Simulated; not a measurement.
# La2Be2Sn2, r2SCAN: a self-consistent calculation at fixed positions

Program: an electronic-structure code (development build), plane waves with its own PAW datasets. The cell is a known structure type with other elements put in, at an estimated volume. It was generated, and needn't be a real material.

## Input

Lengths are in Å, energies in eV and positions fractional. Keys for the starting density, mixing and convergence are left out.

```yaml
crystal:
  lattice:
    - [2.382689, 4.126936, 0.0]
    - [-2.382689, 4.126936, 0.0]
    - [0.0, 0.0, 7.663145]
  atoms:
    - { symbol: La, position: [0.0, 0.0, 0.25] }
    - { symbol: La, position: [0.0, 0.0, 0.75] }
    - { symbol: Be, position: [0.3333, 0.3334, 0.0619] }
    - { symbol: Be, position: [0.6666, 0.6667, 0.5619] }
    - { symbol: Sn, position: [0.3333, 0.3334, 0.4778] }
    - { symbol: Sn, position: [0.6666, 0.6667, 0.9778] }
kpoints:
  mp_grid: { grid: [4, 4, 3], shift: [0.0, 0.0, 0.5] }
magnetization:
  spin_polarized: false
scf:
  occupations: { method: fermi_dirac }
  lower_state_search: "off"
hamiltonian:
  pseudopotentials: { kind: paw }
  xc: r2scan
basis:
  ecutwfc: 500
```

## Result

- Free energy: -24795.3220 eV per cell, -4132.5537 eV per atom (its zero depends on the PAW datasets)
- Energy extrapolated to zero smearing: -24795.2509 eV per cell
- Valence electrons: 54
- k-points at the start of the run: 17
- Spin: not polarised

Electrons near each atom are the smooth valence density's integral over a sphere (radii in Å: La 1.40, Be 1.31, Sn 1.40). The spheres may overlap, only waves up to 11 Å⁻¹ are summed, and the values aren't ionic charges.

| Atom | Electrons |
|---|---|
| La 1 | 8.21 |
| La 2 | 8.21 |
| Be 3 | 1.45 |
| Be 4 | 1.45 |
| Sn 5 | 12.32 |
| Sn 6 | 12.32 |

Long-wave Fourier components of the smooth valence density, as its integral over the cell times exp(-iG·r), in electrons:

| h k l | d, Å | Re | Im |
|---|---|---|---|
| 0 1 0 | 4.127 | 0.95 | 0.00 |
| 1 0 0 | 4.127 | 0.95 | 0.00 |
| 1 1 0 | 4.127 | 0.96 | 0.00 |
| 0 0 2 | 3.832 | 8.94 | 4.08 |
| 0 1 1 | 3.634 | -2.83 | 15.0 |
| 0 1 -1 | 3.634 | 2.84 | 15.0 |
| 1 0 1 | 3.634 | -2.84 | 15.0 |
| 1 0 -1 | 3.634 | 2.83 | 15.0 |
| 1 1 1 | 3.634 | 2.84 | -15.0 |
| 1 1 -1 | 3.634 | -2.84 | -15.0 |
| 0 1 2 | 2.808 | -14.6 | -1.84 |
| 0 1 -2 | 2.808 | -14.6 | 1.84 |
| 1 0 2 | 2.808 | -14.6 | -1.84 |
| 1 0 -2 | 2.808 | -14.6 | 1.84 |

This state isn't known to be the ground state.
